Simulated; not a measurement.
# Pt4Si4Yb2, PBE: a self-consistent calculation at fixed positions

Program: an electronic-structure code (development build), plane waves with its own PAW datasets. The cell matches entry 1538211 of the Crystallography Open Database, at 0.962 times its volume per atom.

## Input

Lengths are in Å, energies in eV and positions fractional. Keys for the starting density, mixing and convergence are left out.

```yaml
crystal:
  lattice:
    - [-2.03455804, 2.03455804, 4.89086608]
    - [4.06911608, -4.06911608, 9.78173215]
    - [2.03455804, 2.03455804, -4.89086608]
  atoms:
    - { symbol: Pt, position: [0.75, 0.125, 0.5] }
    - { symbol: Pt, position: [0.75, 0.625, 0.5] }
    - { symbol: Pt, position: [0.25, 0.375, 0.5] }
    - { symbol: Pt, position: [0.25, 0.875, 0.5] }
    - { symbol: Si, position: [0.375, 0.1875, 0.0] }
    - { symbol: Si, position: [0.375, 0.6875, 0.0] }
    - { symbol: Si, position: [0.625, 0.3125, 0.0] }
    - { symbol: Si, position: [0.625, 0.8125, 0.0] }
    - { symbol: Yb, position: [0.0, 0.0, 0.0] }
    - { symbol: Yb, position: [0.0, 0.5, 0.0] }
kpoints:
  mp_grid: { grid: [5, 3, 6], shift: [0.5, 0.5, 0.5] }
magnetization:
  spin_polarized: true
scf:
  occupations: { method: methfessel_paxton, width: 0.1356 }
hamiltonian:
  pseudopotentials: { kind: paw }
  xc: pbe
basis:
  ecutwfc: 420
```

## Result

- Free energy: -80233.8964 eV per cell, -8023.3896 eV per atom (its zero depends on the PAW datasets)
- Energy extrapolated to zero smearing: -80233.9030 eV per cell
- Valence electrons: 136
- k-points at the start of the run: 45
- Spin: collinear, with every site's spin moment under 0.01 μB

Electrons near each atom are the smooth valence density's integral over a sphere (radii in Å: Pt 1.40, Si 1.40, Yb 1.40). The spheres may overlap, only waves up to 11 Å⁻¹ are summed, and the values aren't ionic charges.

| Atom | Electrons |
|---|---|
| Pt 1 | 17.43 |
| Pt 2 | 17.43 |
| Pt 3 | 17.43 |
| Pt 4 | 17.43 |
| Si 5 | 4.09 |
| Si 6 | 4.09 |
| Si 7 | 4.09 |
| Si 8 | 4.09 |
| Yb 9 | 22.09 |
| Yb 10 | 22.09 |

Long-wave Fourier components of the smooth valence density, as its integral over the cell times exp(-iG·r), in electrons:

| h k l | d, Å | Re | Im |
|---|---|---|---|
| 1 2 -1 | 4.891 | -18.1 | 0.00 |
| 1 0 -1 | 3.757 | 31.9 | 0.00 |
| 1 0 0 | 3.757 | 31.9 | 0.00 |
| 0 2 -1 | 3.757 | 31.9 | 0.00 |
| 0 2 0 | 3.757 | 31.9 | 0.00 |
| 0 0 1 | 2.877 | -5.99 | 0.00 |
| 1 -2 0 | 2.877 | -6.00 | 0.00 |
| 2 2 -2 | 2.545 | 31.1 | 0.00 |
| 2 2 -1 | 2.545 | 31.1 | 0.00 |
| 1 4 -2 | 2.545 | 31.1 | 0.00 |
| 1 4 -1 | 2.545 | 31.1 | 0.00 |
| 2 0 -1 | 2.480 | 64.1 | 0.00 |
| 1 2 -2 | 2.480 | 64.1 | 0.00 |
| 1 2 0 | 2.480 | 64.1 | 0.00 |

This state isn't known to be the ground state.
